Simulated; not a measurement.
# O8Mo2Cu2, PBE +U: a self-consistent calculation at fixed positions

Program: an electronic-structure code (development build), plane waves with its own PAW datasets. The cell matches entry 1535336 of the Crystallography Open Database, at 1.021 times its volume per atom.

## Input

Lengths are in Å, energies in eV and positions fractional. Keys for the starting density, mixing and convergence are left out.

```yaml
crystal:
  lattice:
    - [4.76910949, 0.0, 0.0]
    - [-0.21850951, 4.90056559, 0.0]
    - [-0.92520684, 0.0652951, 5.83063558]
  atoms:
    - { symbol: O, position: [0.7872, 0.5738, 0.3783] }
    - { symbol: O, position: [0.2128, 0.4262, 0.6217] }
    - { symbol: Mo, position: [0.03598, 0.25649, 0.32487] }
    - { symbol: Mo, position: [0.96402, 0.74351, 0.67513] }
    - { symbol: O, position: [0.2202, 0.953, 0.4055] }
    - { symbol: O, position: [0.7798, 0.047, 0.5945] }
    - { symbol: Cu, position: [0.48962, 0.24404, 0.84441] }
    - { symbol: Cu, position: [0.51038, 0.75596, 0.15559] }
    - { symbol: O, position: [0.2496, 0.4282, 0.1465] }
    - { symbol: O, position: [0.7504, 0.5718, 0.8535] }
    - { symbol: O, position: [0.7348, 0.1009, 0.1212] }
    - { symbol: O, position: [0.2652, 0.8991, 0.8788] }
kpoints:
  mp_grid: { grid: [4, 4, 3], shift: [0.5, 0.0, 0.0] }
magnetization:
  spin_polarized: true
scf:
  occupations: { method: fermi_dirac }
hamiltonian:
  pseudopotentials: { kind: paw }
  xc: pbe
  hubbard:
    projectors: all-electron-ortho-atomic
    sites: [{ species: Cu, l: d, u: 2.39, j: 0.67 }]
basis:
  ecutwfc: 420
```

## Result

- Free energy: -27698.8973 eV per cell, -2308.2414 eV per atom (its zero depends on the PAW datasets)
- Energy extrapolated to zero smearing: -27698.8942 eV per cell
- Valence electrons: 114
- k-points at the start of the run: 24 (the crystal's symmetry wasn't imposed)
- Spin: collinear
- Total spin moment of the cell: about 0.0 μB

Electrons near each atom are the smooth valence density's integral over a sphere (radii in Å: O 0.95, Mo 1.40, Cu 1.40). The spheres may overlap, only waves up to 11 Å⁻¹ are summed, and the values aren't ionic charges. The spin moments are the program's own, from other spheres that don't overlap.

| Atom | Electrons | Spin moment, μB |
|---|---|---|
| O 1 | 5.73 | 0.05 |
| O 2 | 5.73 | -0.05 |
| Mo 3 | 13.92 | 0.01 |
| Mo 4 | 13.92 | -0.01 |
| O 5 | 5.71 | 0.00 |
| O 6 | 5.71 | 0.00 |
| Cu 7 | 18.80 | -0.60 |
| Cu 8 | 18.80 | 0.60 |
| O 9 | 5.74 | 0.04 |
| O 10 | 5.74 | -0.04 |
| O 11 | 5.73 | 0.01 |
| O 12 | 5.73 | -0.01 |

Long-wave Fourier components of the smooth valence density, as the integral over the cell of the density times exp(-iG·r), in electrons:

| h k l | d, Å | Re | Im |
|---|---|---|---|
| 0 0 1 | 5.831 | 6.54 | 0.00 |
| 0 1 0 | 4.900 | 0.07 | 0.00 |
| 1 0 0 | 4.706 | -9.51 | 0.00 |
| 1 0 -1 | 3.978 | -28.1 | 0.00 |
| 0 1 1 | 3.772 | 6.96 | 0.00 |
| 0 1 -1 | 3.731 | -7.11 | 0.00 |
| 1 -1 0 | 3.468 | 2.97 | 0.00 |
| 1 0 1 | 3.411 | -29.5 | 0.00 |
| 1 1 0 | 3.325 | -8.44 | 0.00 |
| 1 -1 -1 | 3.156 | -41.6 | 0.00 |
| 1 1 -1 | 3.025 | 36.1 | 0.00 |
| 0 0 2 | 2.915 | -17.6 | 0.00 |
| 1 -1 1 | 2.832 | 32.3 | 0.00 |
| 1 1 1 | 2.768 | -30.7 | 0.00 |

This state isn't known to be the ground state.
